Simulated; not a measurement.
# Th2Zn4, a composed functional: a self-consistent calculation at fixed positions

Program: an electronic-structure code (development build), plane waves with its own PAW datasets. The cell is a known structure type with other elements put in, at an estimated volume. It was generated, and needn't be a real material.

## Input

Lengths are in Å, energies in eV and positions fractional. Keys for the starting density, mixing and convergence are left out.

```yaml
crystal:
  lattice:
    - [-2.362099, 3.852806, 3.865163]
    - [4.724198, 0.0, 0.0]
    - [2.362099, 3.852806, -3.865163]
  atoms:
    - { symbol: Th, position: [0.302, 0.052, 0.198] }
    - { symbol: Th, position: [0.698, 0.948, 0.802] }
    - { symbol: Zn, position: [0.274, 0.335, 0.604] }
    - { symbol: Zn, position: [0.896, 0.335, 0.226] }
    - { symbol: Zn, position: [0.726, 0.665, 0.396] }
    - { symbol: Zn, position: [0.104, 0.665, 0.774] }
kpoints:
  mp_grid: { grid: [4, 5, 4], shift: [0.0, 0.0, 0.0] }
magnetization:
  spin_polarized: false
scf:
  occupations: { method: fermi_dirac }
  lower_state_search: "off"
hamiltonian:
  pseudopotentials: { kind: paw }
  xc: { exchange: r2scan, correlation: pbe }
basis:
  ecutwfc: 500
```

## Result

- Free energy: -39786.1746 eV per cell, -6631.0291 eV per atom (its zero depends on the PAW datasets)
- Energy extrapolated to zero smearing: -39786.0989 eV per cell
- Valence electrons: 72
- k-points at the start of the run: 27
- Spin: not polarised

Electrons near each atom are the smooth valence density's integral over a sphere (radii in Å: Th 1.40, Zn 1.40). The spheres may overlap, only waves up to 11 Å⁻¹ are summed, and the values aren't ionic charges.

| Atom | Electrons |
|---|---|
| Th 1 | 8.40 |
| Th 2 | 8.40 |
| Zn 3 | 11.26 |
| Zn 4 | 11.26 |
| Zn 5 | 11.26 |
| Zn 6 | 11.26 |

Long-wave Fourier components of the smooth valence density, as the integral over the cell of the density times exp(-iG·r), in electrons:

| h k l | d, Å | Re | Im |
|---|---|---|---|
| 0 0 1 | 5.457 | -8.49 | 0.00 |
| 1 0 0 | 5.457 | 8.49 | 0.00 |
| 0 1 0 | 4.031 | -8.43 | 0.00 |
| 1 -1 -1 | 4.031 | -8.43 | 0.00 |
| 1 0 -1 | 3.865 | -9.30 | 0.00 |
| 1 0 1 | 3.853 | 16.2 | 0.00 |
| 0 1 -1 | 2.789 | 14.4 | 0.00 |
| 1 1 0 | 2.789 | -14.4 | 0.00 |
| 1 -1 -2 | 2.789 | 14.4 | 0.00 |
| 2 -1 -1 | 2.789 | -14.4 | 0.00 |
| 1 1 1 | 2.785 | -17.7 | 0.00 |
| 1 -1 1 | 2.785 | -17.7 | 0.00 |
| 0 1 2 | 2.785 | -17.7 | 0.00 |
| 2 -1 0 | 2.785 | -17.7 | 0.00 |

This state isn't known to be the ground state.
